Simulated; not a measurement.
# Au2CaGe2, PBE: a self-consistent calculation at fixed positions

Program: an electronic-structure code (development build), plane waves with its own PAW datasets. The cell is a crystal's, with a point defect. It was generated, and needn't be a real material.

## Input

Lengths are in Å, energies in eV and positions fractional. Keys for the starting density, mixing and convergence are left out.

```yaml
crystal:
  lattice:
    - [0.015149, 4.40229, -0.001047]
    - [4.423332, 0.015149, -0.01389]
    - [2.235278, 2.209928, -5.112578]
  atoms:
    - { symbol: Au, position: [0.017142, 0.006695, 0.016721] }
    - { symbol: Ca, position: [0.761807, 0.250285, 0.495598] }
    - { symbol: Au, position: [0.247582, 0.728058, 0.519211] }
    - { symbol: Ge, position: [0.353982, 0.364153, 0.2739] }
    - { symbol: Ge, position: [0.633282, 0.66747, 0.751443] }
kpoints:
  mp_grid: { grid: [5, 5, 4], shift: [0.0, 0.5, 0.0] }
magnetization:
  spin_polarized: false
scf:
  occupations: { method: fermi_dirac }
  lower_state_search: "off"
hamiltonian:
  pseudopotentials: { kind: paw }
  xc: pbe
basis:
  ecutwfc: 420
```

## Result

- Free energy: -36703.2044 eV per cell, -7340.6409 eV per atom (its zero depends on the PAW datasets)
- Energy extrapolated to zero smearing: -36703.1543 eV per cell
- Valence electrons: 76
- k-points at the start of the run: 51
- Spin: not polarised

Electrons near each atom are the smooth valence density's integral over a sphere (radii in Å: Au 1.40, Ca 1.40, Ge 1.40). The spheres may overlap, only waves up to 11 Å⁻¹ are summed, and the values aren't ionic charges.

| Atom | Electrons |
|---|---|
| Au 1 | 17.61 |
| Ca 2 | 8.98 |
| Au 3 | 18.05 |
| Ge 4 | 13.11 |
| Ge 5 | 13.08 |

Long-wave Fourier components of the smooth valence density, as its integral over the cell times exp(-iG·r), in electrons:

| h k l | d, Å | Re | Im |
|---|---|---|---|
| 0 0 1 | 5.105 | -9.46 | 0.14 |
| 0 1 1 | 4.068 | -2.60 | -6.42 |
| 0 1 0 | 4.049 | -0.40 | 7.91 |
| 1 0 1 | 4.043 | -0.79 | 4.88 |
| 1 0 0 | 4.042 | 0.86 | -9.51 |
| 1 1 1 | 3.131 | 13.0 | -5.89 |
| 1 -1 0 | 3.110 | 13.8 | 3.87 |
| 0 1 2 | 2.705 | 23.7 | -0.53 |
| 1 0 2 | 2.693 | 21.1 | -9.99 |
| 1 0 -1 | 2.692 | 23.2 | 7.06 |
| 0 1 -1 | 2.689 | 28.8 | -4.71 |
| 1 1 2 | 2.675 | 27.4 | -5.18 |
| 1 1 0 | 2.663 | 20.9 | -0.07 |
| 1 -1 -1 | 2.660 | 25.9 | -0.10 |

This state isn't known to be the ground state.
